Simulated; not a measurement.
# Re2SnCl6, PBE: a self-consistent calculation at fixed positions

Program: an electronic-structure code (development build), plane waves with its own PAW datasets. The cell is a slab in vacuum. It was generated, and needn't be a real material.

## Input

Lengths are in Å, energies in eV and positions fractional. Keys for the starting density, mixing and convergence are left out.

```yaml
crystal:
  lattice:
    - [6.556127, 0.0, 0.0]
    - [-0.067524, 6.611372, 0.0]
    - [0.0, 0.0, 13.210535]
  atoms:
    - { symbol: Re, position: [0.588762, 0.876852, 0.255114] }
    - { symbol: Re, position: [0.114387, 0.405297, 0.270801] }
    - { symbol: Sn, position: [0.152647, 0.85535, 0.069624] }
    - { symbol: Cl, position: [0.348373, 0.12337, 0.090169] }
    - { symbol: Cl, position: [0.145694, 0.895602, 0.245289] }
    - { symbol: Cl, position: [0.894855, 0.625798, 0.085712] }
    - { symbol: Cl, position: [0.613209, 0.368768, 0.253337] }
    - { symbol: Cl, position: [0.366087, 0.597299, 0.09305] }
    - { symbol: Cl, position: [0.871794, 0.140877, 0.08458] }
kpoints:
  mp_grid: { grid: [3, 3, 1], shift: [0.5, 0.0, 0.0] }
magnetization:
  spin_polarized: false
scf:
  occupations: { method: fermi_dirac }
  lower_state_search: "off"
hamiltonian:
  pseudopotentials: { kind: paw }
  xc: pbe
basis:
  ecutwfc: 420
```

## Result

- Free energy: -34222.2372 eV per cell, -3802.4708 eV per atom (its zero depends on the PAW datasets)
- Energy extrapolated to zero smearing: -34221.6861 eV per cell
- Valence electrons: 86
- k-points at the start of the run: 5
- Spin: not polarised

Electrons near each atom are the smooth valence density's integral over a sphere (radii in Å: Re 1.40, Sn 1.40, Cl 1.28). The spheres may overlap, only waves up to 11 Å⁻¹ are summed, and the values aren't ionic charges.

| Atom | Electrons |
|---|---|
| Re 1 | 12.89 |
| Re 2 | 12.88 |
| Sn 3 | 12.68 |
| Cl 4 | 6.31 |
| Cl 5 | 6.23 |
| Cl 6 | 6.24 |
| Cl 7 | 6.02 |
| Cl 8 | 6.28 |
| Cl 9 | 6.13 |

Long-wave Fourier components of the smooth valence density, as its integral over the cell times exp(-iG·r), in electrons:

| h k l | d, Å | Re | Im |
|---|---|---|---|
| 0 0 1 | 13.210 | 32.9 | -62.2 |
| 0 1 0 | 6.611 | 5.52 | 9.19 |
| 0 0 2 | 6.605 | -18.9 | -27.0 |
| 1 0 0 | 6.556 | 6.16 | -13.5 |
| 0 1 1 | 5.912 | 11.4 | 6.32 |
| 0 1 -1 | 5.912 | 2.58 | 9.79 |
| 1 0 1 | 5.872 | -0.59 | -9.95 |
| 1 0 -1 | 5.872 | 14.1 | -7.67 |
| 1 -1 0 | 4.679 | -8.37 | 1.37 |
| 0 1 2 | 4.673 | 11.6 | -2.93 |
| 0 1 -2 | 4.673 | -2.79 | 10.2 |
| 1 0 2 | 4.653 | 0.21 | -7.97 |
| 1 0 -2 | 4.653 | 14.1 | 0.96 |
| 1 1 0 | 4.632 | -1.37 | -1.77 |

This state isn't known to be the ground state.
